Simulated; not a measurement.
# PrO2, PBE +U with spin-orbit coupling: a self-consistent calculation at fixed positions

Program: an electronic-structure code (development build), plane waves with its own PAW datasets. The cell is a known structure type with other elements put in, at an estimated volume. It was generated, and needn't be a real material.

## Input

Lengths are in Å, energies in eV and positions fractional. Keys for the starting density, mixing and convergence are left out.

```yaml
crystal:
  lattice:
    - [0.0, 2.73135856, 2.73135856]
    - [2.73135856, 0.0, 2.73135856]
    - [2.73135856, 2.73135856, 0.0]
  atoms:
    - { symbol: Pr, position: [0.0, 0.0, 0.0] }
    - { symbol: O, position: [0.25, 0.25, 0.25] }
    - { symbol: O, position: [0.75, 0.75, 0.75] }
kpoints:
  mp_grid: { grid: [6, 6, 6], shift: [0.0, 0.0, 0.0] }
magnetization:
  noncollinear: true
  spin_orbit: true
scf:
  occupations: { method: fermi_dirac, width: 0.0426 }
hamiltonian:
  pseudopotentials: { kind: paw_fr }
  xc: pbe
  hubbard:
    projectors: all-electron-ortho-atomic
    sites: [{ species: Pr, l: f, u_eff: 3.76 }]
basis:
  ecutwfc: 420
```

## Result

- Free energy: -8078.0176 eV per cell, -2692.6725 eV per atom (its zero depends on the PAW datasets)
- Energy extrapolated to zero smearing: -8078.0090 eV per cell
- Valence electrons: 25
- k-points at the start of the run: 112 (the crystal's symmetry wasn't imposed)
- Spin: spinor wavefunctions, with every site's spin moment under 0.01 μB

Electrons near each atom are the smooth valence density's integral over a sphere (radii in Å: Pr 1.40, O 0.95). The spheres may overlap, only waves up to 11 Å⁻¹ are summed, and the values aren't ionic charges.

| Atom | Electrons |
|---|---|
| Pr 1 | 10.44 |
| O 2 | 5.67 |
| O 3 | 5.67 |

Eigenvalues of the Hubbard occupation matrices (spin and orbital together):

- Pr 1 4f: 0.03 0.03 0.03 0.03 0.03 0.03 0.04 0.04 0.05 0.05 0.14 0.14 0.69 0.69

Long-wave Fourier components of the smooth valence density, as its integral over the cell times exp(-iG·r), in electrons:

| h k l | d, Å | Re | Im |
|---|---|---|---|
| 0 0 1 | 3.154 | 5.93 | 0.00 |
| 0 1 0 | 3.154 | 5.93 | 0.00 |
| 1 0 0 | 3.154 | 5.94 | 0.00 |
| 1 1 1 | 3.154 | 5.93 | 0.00 |
| 0 1 1 | 2.731 | -3.73 | 0.00 |
| 1 0 1 | 2.731 | -3.73 | 0.00 |
| 1 1 0 | 2.731 | -3.73 | 0.00 |
| 0 1 -1 | 1.931 | 7.79 | 0.00 |
| 1 0 -1 | 1.931 | 7.80 | 0.00 |
| 1 1 2 | 1.931 | 7.79 | 0.00 |
| 1 2 1 | 1.931 | 7.79 | 0.00 |
| 1 -1 0 | 1.931 | 7.80 | 0.00 |
| 2 1 1 | 1.931 | 7.80 | 0.00 |
| 0 1 2 | 1.647 | 0.97 | 0.00 |

A later search on this cell and these settings reached a state 268 meV per atom lower, so the state above isn't the ground state. An open f shell has many self-consistent states, and a run often ends in a higher one.
